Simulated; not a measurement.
# LiZnAs, r2SCAN0: a self-consistent calculation at fixed positions

Program: an electronic-structure code (development build), plane waves with its own PAW datasets. The cell is a known structure type with other elements put in, at an estimated volume. It was generated, and needn't be a real material.

## Input

Lengths are in Å, energies in eV and positions fractional. Keys for the starting density, mixing and convergence are left out.

```yaml
crystal:
  lattice:
    - [0.0, 2.963178, 2.963178]
    - [2.963178, 0.0, 2.963178]
    - [2.963178, 2.963178, 0.0]
  atoms:
    - { symbol: Li, position: [0.75, 0.75, 0.75] }
    - { symbol: Zn, position: [0.25, 0.25, 0.25] }
    - { symbol: As, position: [0.0, 0.0, 0.0] }
kpoints:
  mp_grid: { grid: [3, 3, 3], shift: [0, 0, 0] }
magnetization:
  spin_polarized: false
scf:
  occupations: { method: fermi_dirac }
hamiltonian:
  pseudopotentials: { kind: paw }
  xc: r2scan0
basis:
  ecutwfc: 500
```

## Result

The hybrid ran on the mesh above. Its free energy and density were then corrected to a 5×5×5 mesh, by adding the change that an r2SCAN run showed between the two meshes.

- Free energy: -8395.0567 eV per cell, -2798.3522 eV per atom (its zero depends on the PAW datasets)
- Valence electrons: 30
- k-points at the start of the run: 4
- Spin: not polarised

Electrons near each atom are the smooth valence density's integral over a sphere (radii in Å: Li 1.40, Zn 1.40, As 1.40). The spheres may overlap, only waves up to 11 Å⁻¹ are summed, and the values aren't ionic charges.

| Atom | Electrons |
|---|---|
| Li 1 | 2.85 |
| Zn 2 | 11.30 |
| As 3 | 14.38 |

Long-wave Fourier components of the smooth valence density, as its integral over the cell times exp(-iG·r), in electrons:

| h k l | d, Å | Re | Im |
|---|---|---|---|
| 0 1 0 | 3.422 | 11.0 | -7.03 |
| 1 0 0 | 3.422 | 11.0 | -7.03 |
| 0 0 1 | 3.422 | 11.0 | -7.03 |
| 1 1 1 | 3.422 | 11.0 | 7.03 |
| 0 1 1 | 2.963 | -0.18 | 0.00 |
| 1 0 1 | 2.963 | -0.18 | 0.00 |
| 1 1 0 | 2.963 | -0.18 | 0.00 |
| 0 1 -1 | 2.095 | 15.6 | 0.00 |
| 1 0 -1 | 2.095 | 15.6 | 0.00 |
| 1 1 2 | 2.095 | 15.6 | 0.00 |
| 1 2 1 | 2.095 | 15.6 | 0.00 |
| 1 -1 0 | 2.095 | 15.6 | 0.00 |
| 2 1 1 | 2.095 | 15.6 | 0.00 |
| 0 1 2 | 1.787 | 6.24 | 4.44 |

This state isn't known to be the ground state.
